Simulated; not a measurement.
# K2YbReF6, a composed functional: a self-consistent calculation at fixed positions

Program: an electronic-structure code (development build), plane waves with its own PAW datasets. The cell is a known structure type with other elements put in, then strained and with its atoms displaced. It was generated, and needn't be a real material.

## Input

Lengths are in Å, energies in eV and positions fractional. Keys for the starting density, mixing and convergence are left out.

```yaml
crystal:
  lattice:
    - [0.006452, 4.590088, 4.575524]
    - [4.198515, 0.211532, 4.370443]
    - [4.288895, 4.475387, 0.121153]
  atoms:
    - { symbol: K, position: [0.262467, 0.281752, 0.202757] }
    - { symbol: K, position: [0.755534, 0.728975, 0.750747] }
    - { symbol: Yb, position: [0.492588, 0.497956, 0.532939] }
    - { symbol: Re, position: [0.994853, 0.984669, 0.993127] }
    - { symbol: F, position: [0.757518, 0.24155, 0.248936] }
    - { symbol: F, position: [0.256942, 0.694836, 0.232527] }
    - { symbol: F, position: [0.274311, 0.748093, 0.7256] }
    - { symbol: F, position: [0.733859, 0.239634, 0.784745] }
    - { symbol: F, position: [0.238582, 0.252025, 0.732605] }
    - { symbol: F, position: [0.753462, 0.774346, 0.222524] }
kpoints:
  mp_grid: { grid: [4, 4, 4], shift: [0.0, 0.0, 0.0] }
magnetization:
  spin_polarized: false
scf:
  occupations: { method: tetrahedron }
  lower_state_search: standard
hamiltonian:
  pseudopotentials: { kind: paw }
  xc: { exchange: r2scan, correlation: pbesol }
basis:
  ecutwfc: 500
```

## Result

- Free energy: -32677.2438 eV per cell, -3267.7244 eV per atom (its zero depends on the PAW datasets)
- Valence electrons: 99
- k-points at the start of the run: 36
- Spin: not polarised

Electrons near each atom are the smooth valence density's integral over a sphere (radii in Å: K 1.40, Yb 1.40, Re 1.40, F 0.96). The spheres may overlap, only waves up to 11 Å⁻¹ are summed, and the values aren't ionic charges.

| Atom | Electrons |
|---|---|
| K 1 | 7.82 |
| K 2 | 7.80 |
| Yb 3 | 22.52 |
| Re 4 | 13.66 |
| F 5 | 6.76 |
| F 6 | 6.74 |
| F 7 | 6.87 |
| F 8 | 6.80 |
| F 9 | 6.75 |
| F 10 | 6.79 |

Long-wave Fourier components of the smooth valence density, as its integral over the cell times exp(-iG·r), in electrons:

| h k l | d, Å | Re | Im |
|---|---|---|---|
| 1 1 1 | 5.154 | -3.83 | 5.60 |
| 1 0 0 | 5.144 | -9.83 | -0.52 |
| 0 0 1 | 4.978 | -4.45 | 4.77 |
| 0 1 0 | 4.839 | -11.5 | 0.44 |
| 1 0 1 | 4.417 | 30.1 | -1.29 |
| 1 1 0 | 4.403 | 30.2 | 6.62 |
| 0 1 1 | 4.239 | 29.0 | -2.47 |
| 2 1 1 | 3.240 | 25.7 | -4.55 |
| 1 1 2 | 3.095 | 23.7 | -1.79 |
| 1 0 -1 | 3.086 | 23.7 | 6.25 |
| 1 -1 0 | 3.023 | 24.4 | 4.36 |
| 1 2 1 | 3.023 | 21.9 | 3.64 |
| 0 1 -1 | 3.009 | 23.4 | 1.42 |
| 2 1 2 | 2.721 | -9.31 | 6.47 |

This state isn't known to be the ground state.
